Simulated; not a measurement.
# C2NH2, PBE: a self-consistent calculation at fixed positions

Program: an electronic-structure code (development build), plane waves with its own PAW datasets. The system is an isolated atom, molecule or cluster in a periodic box.

## Input

Lengths are in Å, energies in eV and positions fractional. Keys for the starting density, mixing and convergence are left out.

```yaml
crystal:
  lattice:
    - [9.503398, 0.0, 0.0]
    - [0.0, 10.786514, 0.0]
    - [0.0, 0.0, 8.638619]
  atoms:
    - { symbol: C, position: [0.468077516, 0.427295601, 0.487425898], spin: 1.0 }
    - { symbol: C, position: [0.544912738, 0.556246952, 0.458295853] }
    - { symbol: "N", position: [0.596541841, 0.64136171, 0.44166348] }
    - { symbol: H, position: [0.403458159, 0.435759913, 0.55833652] }
    - { symbol: H, position: [0.564247688, 0.35863829, 0.542264213] }
kpoints:
  mp_grid: { grid: [1, 1, 1], shift: [0.0, 0.0, 0.0] }
magnetization:
  spin_polarized: true
scf:
  occupations: { method: fermi_dirac, width: 0.0839 }
hamiltonian:
  pseudopotentials: { kind: paw }
  xc: pbe
basis:
  ecutwfc: 420
```

## Result

- Free energy: -911.8751 eV per cell, -182.3750 eV per atom (its zero depends on the PAW datasets)
- Energy extrapolated to zero smearing: -911.8751 eV per cell
- Valence electrons: 15
- k-points at the start of the run: 1
- Spin: collinear
- Total spin moment of the cell: about 1.0 μB

Electrons near each atom are the smooth valence density's integral over a sphere (radii in Å: C 1.06, N 1.02, H 0.66). The spheres may overlap, only waves up to 11 Å⁻¹ are summed, and the values aren't ionic charges. The spin moments are the program's own, from other spheres that don't overlap.

| Atom | Electrons | Spin moment, μB |
|---|---|---|
| C 1 | 4.16 | 0.10 |
| C 2 | 5.18 | -0.01 |
| N 3 | 5.54 | 0.03 |
| H 4 | 1.20 | 0.00 |
| H 5 | 0.68 | 0.00 |

Long-wave Fourier components of the smooth valence density, as its integral over the cell times exp(-iG·r), in electrons:

| h k l | d, Å | Re | Im |
|---|---|---|---|
| 0 1 0 | 10.787 | -11.4 | 2.51 |
| 1 0 0 | 9.503 | -12.9 | 3.00 |
| 0 0 1 | 8.639 | -13.5 | -2.51 |
| 1 1 0 | 7.131 | 7.16 | -3.56 |
| 1 -1 0 | 7.131 | 12.7 | 0.02 |
| 0 1 1 | 6.743 | 12.2 | -0.37 |
| 0 1 -1 | 6.743 | 8.56 | -3.89 |
| 1 0 1 | 6.392 | 12.9 | -0.55 |
| 1 0 -1 | 6.392 | 10.4 | -4.72 |
| 1 1 1 | 5.499 | -8.87 | 2.40 |
| 1 1 -1 | 5.499 | -4.25 | 3.70 |
| 1 -1 1 | 5.499 | -10.9 | -2.29 |
| 1 -1 -1 | 5.499 | -12.1 | 2.38 |
| 0 2 0 | 5.393 | 3.88 | -2.48 |

This state isn't known to be the ground state.
